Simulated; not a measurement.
# P4Ge4, a composed functional: a self-consistent calculation at fixed positions

Program: an electronic-structure code (development build), plane waves with its own PAW datasets. The cell is disordered. It was generated, and needn't be a real material.

## Input

Lengths are in Å, energies in eV and positions fractional. Keys for the starting density, mixing and convergence are left out.

```yaml
crystal:
  lattice:
    - [5.629704, -0.246396, 0.887462]
    - [-0.57599, 5.80112, 0.276697]
    - [-0.93512, -0.089303, 4.557161]
  atoms:
    - { symbol: P, position: [0.343235, 0.526248, 0.857161] }
    - { symbol: P, position: [0.533159, 0.326494, 0.488467] }
    - { symbol: P, position: [0.543539, 0.883602, 0.581396] }
    - { symbol: P, position: [0.899428, 0.517632, 0.763938] }
    - { symbol: Ge, position: [0.079552, 0.41195, 0.295127] }
    - { symbol: Ge, position: [0.145362, 0.952433, 0.293784] }
    - { symbol: Ge, position: [0.56302, 0.129883, 0.020279] }
    - { symbol: Ge, position: [0.715956, 0.700979, 0.169999] }
kpoints:
  mp_grid: { grid: [3, 3, 4], shift: [0.0, 0.0, 0.0] }
magnetization:
  spin_polarized: false
scf:
  occupations: { method: fermi_dirac }
  lower_state_search: "off"
hamiltonian:
  pseudopotentials: { kind: paw }
  xc: { exchange: { b88: 0.59, slater: 0.41 }, correlation: lyp }
basis:
  ecutwfc: 420
```

## Result

- Free energy: -19970.8682 eV per cell, -2496.3585 eV per atom (its zero depends on the PAW datasets)
- Energy extrapolated to zero smearing: -19970.8079 eV per cell
- Valence electrons: 76
- k-points at the start of the run: 19
- Spin: not polarised

Electrons near each atom are the smooth valence density's integral over a sphere (radii in Å: P 1.39, Ge 1.40). The spheres may overlap, only waves up to 11 Å⁻¹ are summed, and the values aren't ionic charges.

| Atom | Electrons |
|---|---|
| P 1 | 4.44 |
| P 2 | 4.50 |
| P 3 | 4.42 |
| P 4 | 4.41 |
| Ge 5 | 12.80 |
| Ge 6 | 12.67 |
| Ge 7 | 12.82 |
| Ge 8 | 12.89 |

Long-wave Fourier components of the smooth valence density, as its integral over the cell times exp(-iG·r), in electrons:

| h k l | d, Å | Re | Im |
|---|---|---|---|
| 0 1 0 | 5.779 | -0.34 | 0.15 |
| 1 0 0 | 5.649 | -1.88 | 2.00 |
| 0 0 1 | 4.644 | 7.03 | -27.0 |
| 1 -1 0 | 4.334 | -2.50 | -6.14 |
| 1 1 0 | 3.799 | -16.3 | -0.64 |
| 0 1 1 | 3.696 | 7.24 | -3.67 |
| 1 0 -1 | 3.659 | -7.90 | 22.6 |
| 0 1 -1 | 3.549 | -0.71 | 1.30 |
| 1 0 1 | 3.521 | -14.8 | -1.36 |
| 1 -1 -1 | 3.270 | 0.06 | 4.79 |
| 1 -1 1 | 3.076 | -5.94 | -10.3 |
| 1 1 1 | 2.942 | -14.4 | 16.2 |
| 1 1 -1 | 2.939 | 2.53 | 0.25 |
| 0 2 0 | 2.890 | 6.05 | 0.91 |

This state isn't known to be the ground state.
